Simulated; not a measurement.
# Al2LuSn2, PBEsol: a self-consistent calculation at fixed positions

Program: an electronic-structure code (development build), plane waves with its own PAW datasets. The cell is a known structure type with other elements put in, at an estimated volume. It was generated, and needn't be a real material.

## Input

Lengths are in Å, energies in eV and positions fractional. Keys for the starting density, mixing and convergence are left out.

```yaml
crystal:
  lattice:
    - [4.357913, 0.0, 0.0]
    - [-2.178956, 3.774068, 0.0]
    - [0.0, 0.0, 6.92971]
  atoms:
    - { symbol: Al, position: [0.3333, 0.6667, 0.6415] }
    - { symbol: Al, position: [0.6667, 0.3333, 0.3585] }
    - { symbol: Lu, position: [0.0, 0.0, 0.0] }
    - { symbol: Sn, position: [0.3333, 0.6667, 0.25137] }
    - { symbol: Sn, position: [0.6667, 0.3333, 0.74863] }
kpoints:
  mp_grid: { grid: [5, 5, 3], shift: [0.0, 0.0, 0.0] }
magnetization:
  spin_polarized: false
scf:
  occupations: { method: fermi_dirac }
  lower_state_search: "off"
hamiltonian:
  pseudopotentials: { kind: paw }
  xc: pbesol
basis:
  ecutwfc: 420
```

## Result

- Free energy: -27560.6906 eV per cell, -5512.1381 eV per atom (its zero depends on the PAW datasets)
- Energy extrapolated to zero smearing: -27560.6619 eV per cell
- Valence electrons: 59
- k-points at the start of the run: 24
- Spin: not polarised

Electrons near each atom are the smooth valence density's integral over a sphere (radii in Å: Al 1.40, Lu 1.40, Sn 1.40). The spheres may overlap, only waves up to 11 Å⁻¹ are summed, and the values aren't ionic charges.

| Atom | Electrons |
|---|---|
| Al 1 | 2.14 |
| Al 2 | 2.14 |
| Lu 3 | 22.85 |
| Sn 4 | 12.61 |
| Sn 5 | 12.61 |

Long-wave Fourier components of the smooth valence density, as its integral over the cell times exp(-iG·r), in electrons:

| h k l | d, Å | Re | Im |
|---|---|---|---|
| 0 0 1 | 6.930 | 19.9 | 0.00 |
| 0 1 0 | 3.774 | 8.49 | 0.00 |
| 1 0 0 | 3.774 | 8.49 | 0.00 |
| 1 -1 0 | 3.774 | 8.48 | 0.00 |
| 0 0 2 | 3.465 | -0.24 | 0.00 |
| 0 1 1 | 3.314 | 33.0 | 0.00 |
| 0 1 -1 | 3.314 | 4.15 | 0.00 |
| 1 0 1 | 3.314 | 4.15 | 0.00 |
| 1 0 -1 | 3.314 | 33.0 | 0.00 |
| 1 -1 1 | 3.314 | 33.0 | 0.00 |
| 1 -1 -1 | 3.314 | 4.16 | 0.00 |
| 0 1 2 | 2.552 | 22.5 | 0.00 |
| 0 1 -2 | 2.552 | 22.4 | 0.00 |
| 1 0 2 | 2.552 | 22.4 | 0.00 |

This state isn't known to be the ground state.
